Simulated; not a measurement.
# S8Sc4Cu2, a composed functional: a self-consistent calculation at fixed positions

Program: an electronic-structure code (development build), plane waves with its own PAW datasets. The cell is a known structure type with other elements put in, then strained and with its atoms displaced. It was generated, and needn't be a real material.

## Input

Lengths are in Å, energies in eV and positions fractional. Keys for the starting density, mixing and convergence are left out.

```yaml
crystal:
  lattice:
    - [0.011802, 5.204458, 5.364755]
    - [5.384816, -0.058378, 5.434936]
    - [5.214269, 5.104092, 0.112168]
  atoms:
    - { symbol: S, position: [0.248861, 0.250316, 0.261067] }
    - { symbol: S, position: [0.280957, 0.740174, 0.728656] }
    - { symbol: S, position: [0.275305, 0.265547, 0.699306] }
    - { symbol: S, position: [0.722002, 0.291246, 0.725609] }
    - { symbol: S, position: [0.735613, 0.259468, 0.245927] }
    - { symbol: S, position: [0.726969, 0.760691, 0.727359] }
    - { symbol: S, position: [0.282136, 0.725328, 0.271542] }
    - { symbol: S, position: [0.696884, 0.776162, 0.23414] }
    - { symbol: Sc, position: [0.483501, 0.486121, 0.51218] }
    - { symbol: Sc, position: [0.980916, 0.493426, 0.506861] }
    - { symbol: Sc, position: [0.478239, 0.516089, 0.980143] }
    - { symbol: Sc, position: [0.453123, 0.004464, 0.513069] }
    - { symbol: Cu, position: [0.106373, 0.114014, 0.144032] }
    - { symbol: Cu, position: [0.825559, 0.86491, 0.876072] }
kpoints:
  mp_grid: { grid: [3, 3, 3], shift: [0.5, 0.0, 0.0] }
magnetization:
  spin_polarized: false
scf:
  occupations: { method: cold, width: 0.1014 }
  lower_state_search: "off"
hamiltonian:
  pseudopotentials: { kind: paw }
  xc: { exchange: pbe, correlation: lda }
basis:
  ecutwfc: 420
```

## Result

- Free energy: -29314.7320 eV per cell, -2093.9094 eV per atom (its zero depends on the PAW datasets)
- Energy extrapolated to zero smearing: -29314.7356 eV per cell
- Valence electrons: 130
- k-points at the start of the run: 14
- Spin: not polarised

Electrons near each atom are the smooth valence density's integral over a sphere (radii in Å: S 1.32, Sc 1.40, Cu 1.40). The spheres may overlap, only waves up to 11 Å⁻¹ are summed, and the values aren't ionic charges.

| Atom | Electrons |
|---|---|
| S 1 | 5.47 |
| S 2 | 5.56 |
| S 3 | 5.54 |
| S 4 | 5.51 |
| S 5 | 5.36 |
| S 6 | 5.52 |
| S 7 | 5.44 |
| S 8 | 5.41 |
| Sc 9 | 10.01 |
| Sc 10 | 9.51 |
| Sc 11 | 9.64 |
| Sc 12 | 9.79 |
| Cu 13 | 18.35 |
| Cu 14 | 18.60 |

Long-wave Fourier components of the smooth valence density, as its integral over the cell times exp(-iG·r), in electrons:

| h k l | d, Å | Re | Im |
|---|---|---|---|
| 0 1 0 | 6.202 | 4.45 | 1.15 |
| 1 1 1 | 6.109 | -10.1 | -2.89 |
| 1 0 0 | 6.096 | -2.63 | 0.81 |
| 0 0 1 | 5.941 | 0.90 | 1.16 |
| 1 1 0 | 5.341 | -2.59 | -3.75 |
| 0 1 1 | 5.290 | -1.84 | 0.36 |
| 1 0 1 | 5.181 | -4.73 | 0.33 |
| 1 2 1 | 3.825 | -30.2 | -8.72 |
| 1 -1 0 | 3.759 | 31.5 | 6.01 |
| 2 1 1 | 3.736 | -26.4 | -15.4 |
| 0 1 -1 | 3.703 | 32.0 | 8.99 |
| 1 0 -1 | 3.695 | 30.5 | 13.4 |
| 1 1 2 | 3.646 | -30.9 | -0.66 |
| 0 2 1 | 3.242 | -34.8 | -2.01 |

This state isn't known to be the ground state.
